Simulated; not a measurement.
# Cu2Ce2Sn2, PBE: a self-consistent calculation at fixed positions

Program: an electronic-structure code (development build), plane waves with its own PAW datasets. The cell matches entry 1528232 of the Crystallography Open Database, at 0.979 times its volume per atom.

## Input

Lengths are in Å, energies in eV and positions fractional. Keys for the starting density, mixing and convergence are left out.

```yaml
crystal:
  lattice:
    - [4.55039184, 0.0, 0.0]
    - [-2.27519592, 3.94075054, 0.0]
    - [0.0, 0.0, 7.80904033]
  atoms:
    - { symbol: Cu, position: [0.3333, 0.6667, 0.25], spin: 1.0 }
    - { symbol: Cu, position: [0.6666, 0.3333, 0.75], spin: 1.0 }
    - { symbol: Ce, position: [0.0, 0.0, 0.0], spin: 1.0 }
    - { symbol: Ce, position: [0.0, 0.0, 0.5], spin: 1.0 }
    - { symbol: Sn, position: [0.3333, 0.6667, 0.75] }
    - { symbol: Sn, position: [0.6666, 0.3333, 0.25] }
kpoints:
  mp_grid: { grid: [5, 5, 3], shift: [0.0, 0.0, 0.5] }
magnetization:
  spin_polarized: true
scf:
  occupations: { method: gaussian, width: 0.1944 }
  lower_state_search: "off"
hamiltonian:
  pseudopotentials: { kind: paw }
  xc: pbe
basis:
  ecutwfc: 420
```

## Result

- Free energy: -38452.8670 eV per cell, -6408.8112 eV per atom (its zero depends on the PAW datasets)
- Energy extrapolated to zero smearing: -38452.7396 eV per cell
- Valence electrons: 90
- k-points at the start of the run: 18
- Spin: collinear
- Total spin moment of the cell: about 1.8 μB

Electrons near each atom are the smooth valence density's integral over a sphere (radii in Å: Cu 1.40, Ce 1.40, Sn 1.40). The spheres may overlap, only waves up to 11 Å⁻¹ are summed, and the values aren't ionic charges. The spin moments are the program's own, from other spheres that don't overlap.

| Atom | Electrons | Spin moment, μB |
|---|---|---|
| Cu 1 | 18.51 | 0.00 |
| Cu 2 | 18.51 | 0.00 |
| Ce 3 | 9.30 | 0.81 |
| Ce 4 | 9.30 | 0.81 |
| Sn 5 | 12.50 | -0.01 |
| Sn 6 | 12.50 | -0.01 |

Long-wave Fourier components of the smooth valence density, as its integral over the cell times exp(-iG·r), in electrons:

| h k l | d, Å | Re | Im |
|---|---|---|---|
| 1 0 0 | 3.941 | -13.0 | -0.01 |
| 1 -1 0 | 3.941 | -13.0 | -0.01 |
| 0 1 0 | 3.941 | -12.9 | 0.00 |
| 0 0 2 | 3.905 | -38.9 | 0.00 |
| 1 0 1 | 3.518 | -10.8 | 0.00 |
| 1 0 -1 | 3.518 | 10.8 | 0.00 |
| 1 -1 1 | 3.518 | 10.8 | 0.00 |
| 1 -1 -1 | 3.518 | -10.8 | 0.00 |
| 0 1 1 | 3.518 | 10.8 | 0.00 |
| 0 1 -1 | 3.518 | -10.8 | 0.00 |
| 1 0 2 | 2.774 | 29.4 | 0.01 |
| 1 0 -2 | 2.774 | 29.4 | 0.01 |
| 1 -1 2 | 2.774 | 29.4 | 0.01 |
| 1 -1 -2 | 2.774 | 29.4 | 0.01 |

This state isn't known to be the ground state. An open f shell has many self-consistent states, and a run often ends in a higher one.
